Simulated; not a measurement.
# Cu2Rh4S8, r2SCAN: a self-consistent calculation at fixed positions

Program: an electronic-structure code (development build), plane waves with its own PAW datasets. The cell matches entry 9012150 of the Crystallography Open Database, at 1.008 times its volume per atom.

## Input

Lengths are in Å, energies in eV and positions fractional. Keys for the starting density, mixing and convergence are left out.

```yaml
crystal:
  lattice:
    - [0.0, 4.90768181, 4.90768181]
    - [4.90768181, 0.0, 4.90768181]
    - [4.90768181, 4.90768181, 0.0]
  atoms:
    - { symbol: Cu, position: [0.0, 0.0, 0.0] }
    - { symbol: Cu, position: [0.25, 0.25, 0.25] }
    - { symbol: Rh, position: [0.625, 0.625, 0.625] }
    - { symbol: Rh, position: [0.125, 0.625, 0.625] }
    - { symbol: Rh, position: [0.625, 0.625, 0.125] }
    - { symbol: Rh, position: [0.625, 0.125, 0.625] }
    - { symbol: S, position: [0.384, 0.384, 0.384] }
    - { symbol: S, position: [0.402, 0.866, 0.866] }
    - { symbol: S, position: [0.384, 0.384, 0.848] }
    - { symbol: S, position: [0.866, 0.402, 0.866] }
    - { symbol: S, position: [0.848, 0.384, 0.384] }
    - { symbol: S, position: [0.866, 0.866, 0.866] }
    - { symbol: S, position: [0.384, 0.848, 0.384] }
    - { symbol: S, position: [0.866, 0.866, 0.402] }
kpoints:
  mp_grid: { grid: [3, 3, 3], shift: [0.0, 0.0, 0.0] }
magnetization:
  spin_polarized: false
scf:
  occupations: { method: fermi_dirac }
  lower_state_search: "off"
hamiltonian:
  pseudopotentials: { kind: paw }
  xc: r2scan
basis:
  ecutwfc: 500
```

## Result

- Free energy: -46178.3291 eV per cell, -3298.4521 eV per atom (its zero depends on the PAW datasets)
- Energy extrapolated to zero smearing: -46178.2121 eV per cell
- Valence electrons: 154
- k-points at the start of the run: 4
- Spin: not polarised

Electrons near each atom are the smooth valence density's integral over a sphere (radii in Å: Cu 1.40, Rh 1.40, S 1.32). The spheres may overlap, only waves up to 11 Å⁻¹ are summed, and the values aren't ionic charges.

| Atom | Electrons |
|---|---|
| Cu 1 | 18.74 |
| Cu 2 | 18.74 |
| Rh 3 | 16.54 |
| Rh 4 | 16.54 |
| Rh 5 | 16.54 |
| Rh 6 | 16.54 |
| S 7 | 5.50 |
| S 8 | 5.50 |
| S 9 | 5.50 |
| S 10 | 5.50 |
| S 11 | 5.50 |
| S 12 | 5.50 |
| S 13 | 5.50 |
| S 14 | 5.50 |

Long-wave Fourier components of the smooth valence density, as its integral over the cell times exp(-iG·r), in electrons:

| h k l | d, Å | Re | Im |
|---|---|---|---|
| 0 0 1 | 5.667 | -5.64 | 5.64 |
| 0 1 0 | 5.667 | -5.64 | 5.64 |
| 1 0 0 | 5.667 | -5.64 | 5.64 |
| 1 1 1 | 5.667 | -5.64 | -5.64 |
| 0 1 -1 | 3.470 | 31.1 | 0.00 |
| 1 0 -1 | 3.470 | 31.1 | 0.00 |
| 1 1 2 | 3.470 | 31.1 | 0.00 |
| 1 -1 0 | 3.470 | 31.1 | 0.00 |
| 1 2 1 | 3.470 | 31.1 | 0.00 |
| 2 1 1 | 3.470 | 31.1 | 0.00 |
| 0 1 2 | 2.959 | 29.0 | 29.0 |
| 0 2 1 | 2.959 | 29.0 | 29.0 |
| 1 0 2 | 2.959 | 29.0 | 29.0 |
| 1 1 -1 | 2.959 | 29.0 | -29.0 |

This state isn't known to be the ground state.
